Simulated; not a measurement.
# Sm3Pd3Ag3, PBE: a self-consistent calculation at fixed positions

Program: an electronic-structure code (development build), plane waves with its own PAW datasets. The cell is a known structure type with other elements put in, then strained and with its atoms displaced. It was generated, and needn't be a real material.

## Input

Lengths are in Å, energies in eV and positions fractional. Keys for the starting density, mixing and convergence are left out.

```yaml
crystal:
  lattice:
    - [3.785678, 6.586308, -0.039632]
    - [-3.823506, 6.608148, -0.016406]
    - [-0.011611, -0.016175, 3.800326]
  atoms:
    - { symbol: Sm, position: [0.604691, 0.386871, 0.470074], spin: 5.0 }
    - { symbol: Sm, position: [0.396862, 0.029691, 0.496087], spin: 5.0 }
    - { symbol: Sm, position: [0.99793, 0.609499, 0.474312], spin: 5.0 }
    - { symbol: Pd, position: [0.998307, 0.029514, 0.429225], spin: 1.0 }
    - { symbol: Pd, position: [0.327265, 0.369142, 0.026648], spin: 1.0 }
    - { symbol: Pd, position: [0.668336, 0.690929, 0.015956], spin: 1.0 }
    - { symbol: Ag, position: [0.258511, 0.76774, 0.969292] }
    - { symbol: Ag, position: [0.762842, 0.997353, 0.971262] }
    - { symbol: Ag, position: [0.031334, 0.252435, 0.998425] }
kpoints:
  mp_grid: { grid: [3, 3, 5], shift: [0.0, 0.0, 0.5] }
magnetization:
  spin_polarized: true
scf:
  occupations: { method: fermi_dirac, width: 0.0401 }
hamiltonian:
  pseudopotentials: { kind: paw }
  xc: pbe
basis:
  ecutwfc: 420
```

## Result

- Free energy: -68427.4272 eV per cell, -7603.0475 eV per atom (its zero depends on the PAW datasets)
- Energy extrapolated to zero smearing: -68427.3262 eV per cell
- Valence electrons: 159
- k-points at the start of the run: 23
- Spin: collinear
- Total spin moment of the cell: about 17.1 μB

Electrons near each atom are the smooth valence density's integral over a sphere (radii in Å: Sm 1.40, Pd 1.40, Ag 1.40). The spheres may overlap, only waves up to 11 Å⁻¹ are summed, and the values aren't ionic charges. The spin moments are the program's own, from other spheres that don't overlap.

| Atom | Electrons | Spin moment, μB |
|---|---|---|
| Sm 1 | 13.78 | 5.47 |
| Sm 2 | 13.77 | 5.51 |
| Sm 3 | 13.78 | 5.48 |
| Pd 4 | 17.45 | -0.03 |
| Pd 5 | 17.41 | -0.06 |
| Pd 6 | 17.31 | -0.07 |
| Ag 7 | 18.11 | 0.00 |
| Ag 8 | 18.17 | 0.00 |
| Ag 9 | 18.22 | 0.00 |

Long-wave Fourier components of the smooth valence density, as its integral over the cell times exp(-iG·r), in electrons:

| h k l | d, Å | Re | Im |
|---|---|---|---|
| 0 1 0 | 6.608 | 10.5 | -2.35 |
| 1 1 0 | 6.597 | 5.57 | 0.64 |
| 1 0 0 | 6.575 | 10.1 | -3.17 |
| 1 2 0 | 3.817 | 13.1 | -3.18 |
| 1 -1 0 | 3.804 | 16.5 | 11.2 |
| 0 0 1 | 3.800 | 26.6 | -7.93 |
| 2 1 0 | 3.798 | 4.64 | -10.2 |
| 1 1 -1 | 3.305 | -4.76 | 1.26 |
| 0 2 0 | 3.304 | 0.48 | -0.10 |
| 1 0 -1 | 3.304 | -4.54 | 0.63 |
| 2 2 0 | 3.299 | 3.94 | 2.39 |
| 0 1 1 | 3.296 | -8.64 | 8.04 |
| 0 1 -1 | 3.293 | -0.50 | 4.86 |
| 2 0 0 | 3.288 | -0.83 | -1.48 |

This state isn't known to be the ground state. An open f shell has many self-consistent states, and a run often ends in a higher one.
